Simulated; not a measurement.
# Cu2Sb2Mg2, PBE: a self-consistent calculation at fixed positions

Program: an electronic-structure code (development build), plane waves with its own PAW datasets. The cell is a known structure type with other elements put in, at an estimated volume. It was generated, and needn't be a real material.

## Input

Lengths are in Å, energies in eV and positions fractional. Keys for the starting density, mixing and convergence are left out.

```yaml
crystal:
  lattice:
    - [4.178513, 0.0, 0.0]
    - [0.0, 4.178513, 0.0]
    - [0.0, 0.0, 6.580551]
  atoms:
    - { symbol: Cu, position: [0.0, 0.0, 0.0] }
    - { symbol: Cu, position: [0.5, 0.5, 0.0] }
    - { symbol: Sb, position: [0.5, 0.0, 0.665] }
    - { symbol: Sb, position: [0.0, 0.5, 0.335] }
    - { symbol: Mg, position: [0.5, 0.0, 0.25] }
    - { symbol: Mg, position: [0.0, 0.5, 0.75] }
kpoints:
  mp_grid: { grid: [4, 4, 3], shift: [0.0, 0.0, 0.5] }
magnetization:
  spin_polarized: false
scf:
  occupations: { method: cold, width: 0.0656 }
  lower_state_search: "off"
hamiltonian:
  pseudopotentials: { kind: paw }
  xc: pbe
basis:
  ecutwfc: 420
```

## Result

- Free energy: -30066.7615 eV per cell, -5011.1269 eV per atom (its zero depends on the PAW datasets)
- Energy extrapolated to zero smearing: -30066.7602 eV per cell
- Valence electrons: 88
- k-points at the start of the run: 12
- Spin: not polarised

Electrons near each atom are the smooth valence density's integral over a sphere (radii in Å: Cu 1.40, Sb 1.40, Mg 1.40). The spheres may overlap, only waves up to 11 Å⁻¹ are summed, and the values aren't ionic charges.

| Atom | Electrons |
|---|---|
| Cu 1 | 18.41 |
| Cu 2 | 18.41 |
| Sb 3 | 13.14 |
| Sb 4 | 13.14 |
| Mg 5 | 9.16 |
| Mg 6 | 9.16 |

Long-wave Fourier components of the smooth valence density, as the integral over the cell of the density times exp(-iG·r), in electrons:

| h k l | d, Å | Re | Im |
|---|---|---|---|
| 0 0 1 | 6.581 | 22.3 | 0.00 |
| 0 1 1 | 3.527 | 0.00 | 2.12 |
| 0 1 -1 | 3.527 | 0.00 | -2.12 |
| 1 0 1 | 3.527 | 0.00 | -2.12 |
| 1 0 -1 | 3.527 | 0.00 | 2.12 |
| 0 0 2 | 3.290 | 6.36 | 0.00 |
| 1 1 0 | 2.955 | -2.62 | 0.00 |
| 1 -1 0 | 2.955 | -2.62 | 0.00 |
| 1 1 1 | 2.695 | 35.8 | 0.00 |
| 1 1 -1 | 2.695 | 35.8 | 0.00 |
| 1 -1 1 | 2.695 | 35.8 | 0.00 |
| 1 -1 -1 | 2.695 | 35.8 | 0.00 |
| 0 1 2 | 2.585 | 0.00 | -13.6 |
| 0 1 -2 | 2.585 | 0.00 | 13.6 |

This state isn't known to be the ground state.
